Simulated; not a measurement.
# N2Ho8H2, PBE: a self-consistent calculation at fixed positions

Program: an electronic-structure code (development build), plane waves with its own PAW datasets. The cell is a known structure type with other elements put in, then strained and with its atoms displaced. It was generated, and needn't be a real material.

## Input

Lengths are in Å, energies in eV and positions fractional. Keys for the starting density, mixing and convergence are left out.

```yaml
crystal:
  lattice:
    - [-0.123817, 6.042335, -0.033067]
    - [6.09814, -0.123817, -0.073361]
    - [3.061454, 2.992746, -6.495554]
  atoms:
    - { symbol: "N", position: [0.929352, 0.66532, 0.735709] }
    - { symbol: "N", position: [0.154651, 0.394931, 0.254454] }
    - { symbol: Ho, position: [0.835973, 0.003706, 0.424918] }
    - { symbol: Ho, position: [0.460353, 0.735922, 0.921259] }
    - { symbol: Ho, position: [0.239444, 0.590039, 0.428058] }
    - { symbol: Ho, position: [0.088948, 0.352699, 0.91355] }
    - { symbol: Ho, position: [0.201788, 0.991827, 0.574616] }
    - { symbol: Ho, position: [0.540491, 0.236236, 0.076003] }
    - { symbol: Ho, position: [0.772064, 0.388281, 0.5586] }
    - { symbol: Ho, position: [0.934309, 0.661624, 0.033544] }
    - { symbol: H, position: [0.336884, 0.129158, 0.754598] }
    - { symbol: H, position: [0.660125, 0.856124, 0.260295] }
kpoints:
  mp_grid: { grid: [4, 4, 3], shift: [0.5, 0.0, 0.5] }
magnetization:
  spin_polarized: false
scf:
  occupations: { method: fermi_dirac }
  lower_state_search: "off"
hamiltonian:
  pseudopotentials: { kind: paw }
  xc: pbe
basis:
  ecutwfc: 420
```

## Result

- Free energy: -91338.0032 eV per cell, -7611.5003 eV per atom (its zero depends on the PAW datasets)
- Energy extrapolated to zero smearing: -91335.7682 eV per cell
- Valence electrons: 180
- k-points at the start of the run: 24
- Spin: not polarised

Electrons near each atom are the smooth valence density's integral over a sphere (radii in Å: N 1.02, Ho 1.40, H 0.66). The spheres may overlap, only waves up to 11 Å⁻¹ are summed, and the values aren't ionic charges.

| Atom | Electrons |
|---|---|
| N 1 | 4.82 |
| N 2 | 4.72 |
| Ho 3 | 19.11 |
| Ho 4 | 19.11 |
| Ho 5 | 19.19 |
| Ho 6 | 19.28 |
| Ho 7 | 19.30 |
| Ho 8 | 19.06 |
| Ho 9 | 19.11 |
| Ho 10 | 19.31 |
| H 11 | 0.62 |
| H 12 | 0.60 |

Long-wave Fourier components of the smooth valence density, as its integral over the cell times exp(-iG·r), in electrons:

| h k l | d, Å | Re | Im |
|---|---|---|---|
| 0 0 1 | 6.441 | -0.82 | 4.57 |
| 0 1 1 | 5.559 | -27.7 | 1.82 |
| 1 0 1 | 5.492 | -11.4 | 4.30 |
| 0 1 0 | 5.458 | -18.0 | 0.64 |
| 1 0 0 | 5.444 | 21.0 | -5.96 |
| 1 -1 0 | 4.380 | -21.7 | 1.55 |
| 1 1 1 | 4.204 | -3.32 | 1.01 |
| 1 -1 -1 | 3.637 | -7.51 | 0.20 |
| 1 -1 1 | 3.607 | 4.77 | -2.85 |
| 1 1 2 | 3.560 | 4.61 | -1.87 |
| 0 1 2 | 3.550 | -26.4 | -6.20 |
| 1 0 2 | 3.518 | 22.6 | 11.2 |
| 1 1 0 | 3.482 | 1.29 | 6.13 |
| 1 0 -1 | 3.481 | -21.1 | -3.65 |

This state isn't known to be the ground state.
